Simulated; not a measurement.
# O4Se2Sm4, a composed functional: a self-consistent calculation at fixed positions

Program: an electronic-structure code (development build), plane waves with its own PAW datasets. The cell is strained, with displaced atoms. It was generated, and needn't be a real material.

## Input

Lengths are in Å, energies in eV and positions fractional. Keys for the starting density, mixing and convergence are left out.

```yaml
crystal:
  lattice:
    - [5.834757, 3.368635, -6.0e-06]
    - [-1.945006, 3.368785, -0.000228]
    - [0.000195, -0.000351, 6.867384]
  atoms:
    - { symbol: O, position: [0.183706, 0.467031, 0.593888] }
    - { symbol: O, position: [0.646922, 0.10222, 0.622701] }
    - { symbol: O, position: [0.328932, 0.999652, 0.391134] }
    - { symbol: O, position: [0.828968, 0.500111, 0.378285] }
    - { symbol: Se, position: [0.994805, 0.04125, 0.998413] }
    - { symbol: Se, position: [0.521683, 0.465699, 0.952252] }
    - { symbol: Sm, position: [0.152552, 0.469827, 0.304378] }
    - { symbol: Sm, position: [0.673986, 0.994543, 0.290014] }
    - { symbol: Sm, position: [0.346077, 0.047053, 0.720938] }
    - { symbol: Sm, position: [0.798104, 0.564269, 0.689377] }
kpoints:
  mp_grid: { grid: [3, 5, 3], shift: [0.0, 0.0, 0.5] }
magnetization:
  spin_polarized: false
scf:
  occupations: { method: fermi_dirac }
  lower_state_search: standard
hamiltonian:
  pseudopotentials: { kind: paw }
  xc: { exchange: r2scan, correlation: pbesol }
basis:
  ecutwfc: 500
```

## Result

- Free energy: -46323.5667 eV per cell, -4632.3567 eV per atom (its zero depends on the PAW datasets)
- Energy extrapolated to zero smearing: -46323.1778 eV per cell
- Valence electrons: 120
- k-points at the start of the run: 23
- Spin: not polarised

Electrons near each atom are the smooth valence density's integral over a sphere (radii in Å: O 0.95, Se 1.40, Sm 1.40). The spheres may overlap, only waves up to 11 Å⁻¹ are summed, and the values aren't ionic charges.

| Atom | Electrons |
|---|---|
| O 1 | 5.80 |
| O 2 | 5.84 |
| O 3 | 5.73 |
| O 4 | 5.82 |
| Se 5 | 15.19 |
| Se 6 | 15.38 |
| Sm 7 | 13.93 |
| Sm 8 | 13.74 |
| Sm 9 | 13.95 |
| Sm 10 | 13.93 |

Long-wave Fourier components of the smooth valence density, as its integral over the cell times exp(-iG·r), in electrons:

| h k l | d, Å | Re | Im |
|---|---|---|---|
| 0 0 1 | 6.867 | -4.21 | 4.16 |
| 1 0 0 | 6.737 | -3.13 | 4.50 |
| 1 0 -1 | 4.809 | 0.80 | 11.4 |
| 1 0 1 | 4.809 | 0.02 | -7.97 |
| 0 1 0 | 3.890 | -0.47 | -10.7 |
| 0 0 2 | 3.434 | -7.23 | 7.93 |
| 0 1 -1 | 3.385 | 2.43 | -0.27 |
| 0 1 1 | 3.385 | 4.92 | -5.45 |
| 1 -1 0 | 3.369 | 1.85 | -4.46 |
| 1 1 0 | 3.369 | -9.76 | 0.29 |
| 2 0 0 | 3.369 | -7.08 | -4.95 |
| 1 0 -2 | 3.059 | 1.85 | 2.61 |
| 1 0 2 | 3.059 | 7.54 | -4.93 |
| 1 -1 1 | 3.025 | 53.8 | 8.79 |

This state isn't known to be the ground state.
